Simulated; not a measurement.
# Ni2LiSn, HSE06: a self-consistent calculation at fixed positions

Program: an electronic-structure code (development build), plane waves with its own PAW datasets. The cell is strained, with displaced atoms. It was generated, and needn't be a real material.

## Input

Lengths are in Å, energies in eV and positions fractional. Keys for the starting density, mixing and convergence are left out.

```yaml
crystal:
  lattice:
    - [0.053845, 2.887879, 3.069073]
    - [3.104281, 0.049848, 3.073069]
    - [3.081345, 2.868939, 0.072785]
  atoms:
    - { symbol: Ni, position: [0.255061, 0.258943, 0.237187], spin: 2.0 }
    - { symbol: Ni, position: [0.721601, 0.746129, 0.767217], spin: 2.0 }
    - { symbol: Li, position: [0.527996, 0.495024, 0.480198] }
    - { symbol: Sn, position: [0.986381, 0.008792, 0.991239] }
kpoints:
  mp_grid: { grid: [5, 5, 5], shift: [0, 0, 0] }
magnetization:
  spin_polarized: true
scf:
  occupations: { method: fermi_dirac }
hamiltonian:
  pseudopotentials: { kind: paw }
  xc: hse06
basis:
  ecutwfc: 420
```

## Result

- Free energy: -17909.5925 eV per cell, -4477.3981 eV per atom (its zero depends on the PAW datasets)
- Energy extrapolated to zero smearing: -17909.5793 eV per cell
- Valence electrons: 53
- k-points at the start of the run: 63
- Spin: collinear
- Total spin moment of the cell: about 1.3 μB

Electrons near each atom are the smooth valence density's integral over a sphere (radii in Å: Ni 1.38, Li 1.40, Sn 1.40). The spheres may overlap, only waves up to 11 Å⁻¹ are summed, and the values aren't ionic charges. The spin moments are the program's own, from other spheres that don't overlap.

| Atom | Electrons | Spin moment, μB |
|---|---|---|
| Ni 1 | 17.70 | 0.73 |
| Ni 2 | 17.70 | 0.73 |
| Li 3 | 3.23 | -0.01 |
| Sn 4 | 12.61 | 0.01 |

Long-wave Fourier components of the smooth valence density, as its integral over the cell times exp(-iG·r), in electrons:

| h k l | d, Å | Re | Im |
|---|---|---|---|
| 1 1 1 | 3.508 | 8.60 | 0.90 |
| 0 1 0 | 3.429 | 5.83 | -0.55 |
| 1 0 0 | 3.428 | 3.96 | 0.92 |
| 0 0 1 | 3.398 | 9.70 | 0.20 |
| 0 1 1 | 3.065 | -17.3 | 1.13 |
| 1 1 0 | 3.033 | -17.0 | -1.60 |
| 1 0 1 | 2.853 | -17.0 | -0.58 |
| 1 2 1 | 2.183 | 29.8 | 0.81 |
| 1 0 -1 | 2.130 | 28.7 | 1.61 |
| 2 1 1 | 2.103 | 28.4 | 3.17 |
| 1 1 2 | 2.099 | 28.8 | 1.58 |
| 1 -1 0 | 2.078 | 28.4 | 2.38 |
| 0 1 -1 | 2.054 | 28.1 | -0.78 |
| 1 2 2 | 1.856 | 3.32 | 0.21 |

This state isn't known to be the ground state.
